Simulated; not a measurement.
# O6Au4, a composed functional: a self-consistent calculation at fixed positions

Program: an electronic-structure code (development build), plane waves with its own PAW datasets. The cell is strained, with displaced atoms. It was generated, and needn't be a real material.

## Input

Lengths are in Å, energies in eV and positions fractional. Keys for the starting density, mixing and convergence are left out.

```yaml
crystal:
  lattice:
    - [-0.013275, 0.000413, 3.770942]
    - [-0.008341, -5.15213, 1.884905]
    - [6.300786, 0.001871, -1.907655]
  atoms:
    - { symbol: O, position: [0.864034, 0.990597, 0.025034] }
    - { symbol: O, position: [0.628542, 0.499492, 0.481869] }
    - { symbol: O, position: [0.871217, 0.531831, 0.125487] }
    - { symbol: O, position: [0.364185, 0.433163, 0.864099] }
    - { symbol: O, position: [0.53586, 0.029683, 0.335312] }
    - { symbol: O, position: [0.162826, 0.943172, 0.66744] }
    - { symbol: Au, position: [0.555052, 0.759679, 0.888578] }
    - { symbol: Au, position: [0.39419, 0.291815, 0.104695] }
    - { symbol: Au, position: [0.442375, 0.264161, 0.604684] }
    - { symbol: Au, position: [0.0413, 0.788836, 0.412787] }
kpoints:
  mp_grid: { grid: [5, 4, 3], shift: [0.5, 0.5, 0.0] }
magnetization:
  spin_polarized: false
scf:
  occupations: { method: cold, width: 0.121 }
  lower_state_search: "off"
hamiltonian:
  pseudopotentials: { kind: paw }
  xc: { exchange: r2scan, correlation: pbe }
basis:
  ecutwfc: 500
```

## Result

- Free energy: -56040.0133 eV per cell, -5604.0013 eV per atom (its zero depends on the PAW datasets)
- Energy extrapolated to zero smearing: -56040.0133 eV per cell
- Valence electrons: 112
- k-points at the start of the run: 30
- Spin: not polarised

Electrons near each atom are the smooth valence density's integral over a sphere (radii in Å: O 0.95, Au 1.40). The spheres may overlap, only waves up to 11 Å⁻¹ are summed, and the values aren't ionic charges.

| Atom | Electrons |
|---|---|
| O 1 | 5.59 |
| O 2 | 5.57 |
| O 3 | 5.73 |
| O 4 | 5.91 |
| O 5 | 5.78 |
| O 6 | 5.90 |
| Au 7 | 18.51 |
| Au 8 | 18.43 |
| Au 9 | 18.05 |
| Au 10 | 18.39 |

Long-wave Fourier components of the smooth valence density, as the integral over the cell of the density times exp(-iG·r), in electrons:

| h k l | d, Å | Re | Im |
|---|---|---|---|
| 0 0 1 | 6.294 | 0.49 | 0.83 |
| 0 1 0 | 5.152 | -0.62 | 0.14 |
| 0 1 -1 | 3.988 | -3.72 | -1.21 |
| 0 1 1 | 3.986 | -7.08 | -1.41 |
| 1 0 -1 | 3.415 | -14.3 | 19.0 |
| 1 1 -1 | 3.415 | -24.1 | -14.7 |
| 1 0 0 | 3.404 | -23.6 | -7.38 |
| 1 1 0 | 3.403 | -4.21 | 24.5 |
| 0 0 2 | 3.147 | 17.3 | -1.10 |
| 1 1 -2 | 2.715 | -7.54 | 2.22 |
| 1 0 -2 | 2.715 | 7.86 | -0.39 |
| 1 0 1 | 2.698 | -4.83 | -7.07 |
| 1 1 1 | 2.697 | -0.23 | -4.25 |
| 0 1 -2 | 2.687 | 31.7 | -3.53 |

This state isn't known to be the ground state.
